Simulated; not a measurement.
# C2Cl2O4Pb2, revPBE with spin-orbit coupling: a self-consistent calculation at fixed positions

Program: an electronic-structure code (development build), plane waves with its own PAW datasets. The cell is strained, with displaced atoms. It was generated, and needn't be a real material.

## Input

Lengths are in Å, energies in eV and positions fractional. Keys for the starting density, mixing and convergence are left out.

```yaml
crystal:
  lattice:
    - [2.980811, 2.952645, 0.041631]
    - [3.069497, -3.042384, 0.040928]
    - [0.744528, -0.014101, -9.566177]
  atoms:
    - { symbol: C, position: [0.636577, 0.376849, 0.490334] }
    - { symbol: C, position: [0.378311, 0.647947, 0.496867] }
    - { symbol: Cl, position: [0.278947, 0.269984, 0.881869] }
    - { symbol: Cl, position: [0.730253, 0.734953, 0.123788] }
    - { symbol: O, position: [0.780219, 0.327724, 0.61713] }
    - { symbol: O, position: [0.671383, 0.208433, 0.38633] }
    - { symbol: O, position: [0.200621, 0.67814, 0.386321] }
    - { symbol: O, position: [0.338183, 0.765951, 0.608227] }
    - { symbol: Pb, position: [0.785077, 0.788271, 0.77298] }
    - { symbol: Pb, position: [0.216958, 0.228573, 0.22228] }
kpoints:
  mp_grid: { grid: [4, 4, 2], shift: [0.0, 0.0, 0.0] }
magnetization:
  noncollinear: true
  spin_orbit: true
scf:
  occupations: { method: fermi_dirac }
hamiltonian:
  pseudopotentials: { kind: paw_fr }
  xc: revpbe
basis:
  ecutwfc: 420
```

## Result

- Free energy: -28855.7647 eV per cell, -2885.5765 eV per atom (its zero depends on the PAW datasets)
- Energy extrapolated to zero smearing: -28855.7647 eV per cell
- Valence electrons: 74
- k-points at the start of the run: 20
- Spin: spinor wavefunctions, with every site's spin moment under 0.01 μB

Electrons near each atom are the smooth valence density's integral over a sphere (radii in Å: C 1.06, Cl 1.28, O 0.95, Pb 1.40). The spheres may overlap, only waves up to 11 Å⁻¹ are summed, and the values aren't ionic charges.

| Atom | Electrons |
|---|---|
| C 1 | 5.05 |
| C 2 | 5.51 |
| Cl 3 | 6.18 |
| Cl 4 | 6.19 |
| O 5 | 5.76 |
| O 6 | 5.92 |
| O 7 | 5.85 |
| O 8 | 6.03 |
| Pb 9 | 11.72 |
| Pb 10 | 11.73 |

Long-wave Fourier components of the smooth valence density, as its integral over the cell times exp(-iG·r), in electrons:

| h k l | d, Å | Re | Im |
|---|---|---|---|
| 0 0 1 | 9.575 | -11.5 | -0.47 |
| 0 0 2 | 4.788 | -10.1 | -0.10 |
| 0 1 0 | 4.317 | -4.07 | 0.37 |
| 1 0 0 | 4.192 | -3.84 | 0.52 |
| 0 1 1 | 4.006 | -6.52 | -0.72 |
| 1 0 1 | 3.903 | -6.94 | -0.96 |
| 0 1 -1 | 3.869 | 17.0 | -1.36 |
| 1 0 -1 | 3.780 | 17.0 | -0.20 |
| 0 1 2 | 3.283 | -2.43 | 1.22 |
| 1 0 2 | 3.224 | -3.23 | -0.46 |
| 0 0 3 | 3.192 | -6.69 | -0.51 |
| 0 1 -2 | 3.135 | -9.33 | -0.18 |
| 1 0 -2 | 3.087 | -9.98 | -0.87 |
| 1 1 0 | 3.018 | -2.84 | 1.22 |

This state isn't known to be the ground state.
